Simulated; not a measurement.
# HSnGaSr, PBE: a self-consistent calculation at fixed positions

Program: an electronic-structure code (development build), plane waves with its own PAW datasets. The cell is a known structure type with other elements put in, then strained and with its atoms displaced. It was generated, and needn't be a real material.

## Input

Lengths are in Å, energies in eV and positions fractional. Keys for the starting density, mixing and convergence are left out.

```yaml
crystal:
  lattice:
    - [2.336019, 4.017164, -0.013426]
    - [-2.220116, 3.950247, -0.055064]
    - [0.04717, -0.044797, 5.164107]
  atoms:
    - { symbol: H, position: [0.659217, 0.681517, 0.95855] }
    - { symbol: Sn, position: [0.332752, 0.326456, 0.449084] }
    - { symbol: Ga, position: [0.660695, 0.678968, 0.615954] }
    - { symbol: Sr, position: [0.010249, 0.98794, 0.999114] }
kpoints:
  mp_grid: { grid: [5, 5, 4], shift: [0.0, 0.0, 0.0] }
magnetization:
  spin_polarized: false
scf:
  occupations: { method: tetrahedron }
  lower_state_search: "off"
hamiltonian:
  pseudopotentials: { kind: paw }
  xc: pbe
basis:
  ecutwfc: 420
```

## Result

- Free energy: -13369.0249 eV per cell, -3342.2562 eV per atom (its zero depends on the PAW datasets)
- Valence electrons: 38
- k-points at the start of the run: 51
- Spin: not polarised

Electrons near each atom are the smooth valence density's integral over a sphere (radii in Å: H 0.66, Sn 1.40, Ga 1.40, Sr 1.40). The spheres may overlap, only waves up to 11 Å⁻¹ are summed, and the values aren't ionic charges.

| Atom | Electrons |
|---|---|
| H 1 | 0.64 |
| Sn 2 | 12.29 |
| Ga 3 | 12.03 |
| Sr 4 | 7.99 |

Long-wave Fourier components of the smooth valence density, as its integral over the cell times exp(-iG·r), in electrons:

| h k l | d, Å | Re | Im |
|---|---|---|---|
| 0 0 1 | 5.163 | -11.1 | 4.19 |
| 1 0 0 | 4.005 | -4.97 | 0.31 |
| 1 1 0 | 3.982 | -5.41 | -0.90 |
| 0 1 0 | 3.904 | -3.48 | 1.64 |
| 1 1 -1 | 3.180 | 4.92 | 0.44 |
| 1 0 1 | 3.176 | 4.45 | -0.61 |
| 1 0 -1 | 3.153 | 19.9 | 3.41 |
| 0 1 -1 | 3.152 | 19.5 | 3.35 |
| 1 1 1 | 3.127 | 20.1 | -3.32 |
| 0 1 1 | 3.078 | 2.99 | 0.34 |
| 0 0 2 | 2.581 | 10.9 | -3.74 |
| 2 1 0 | 2.323 | 17.7 | 0.13 |
| 1 -1 0 | 2.277 | 17.2 | 0.28 |
| 1 2 0 | 2.265 | 17.1 | -0.15 |

This state isn't known to be the ground state.
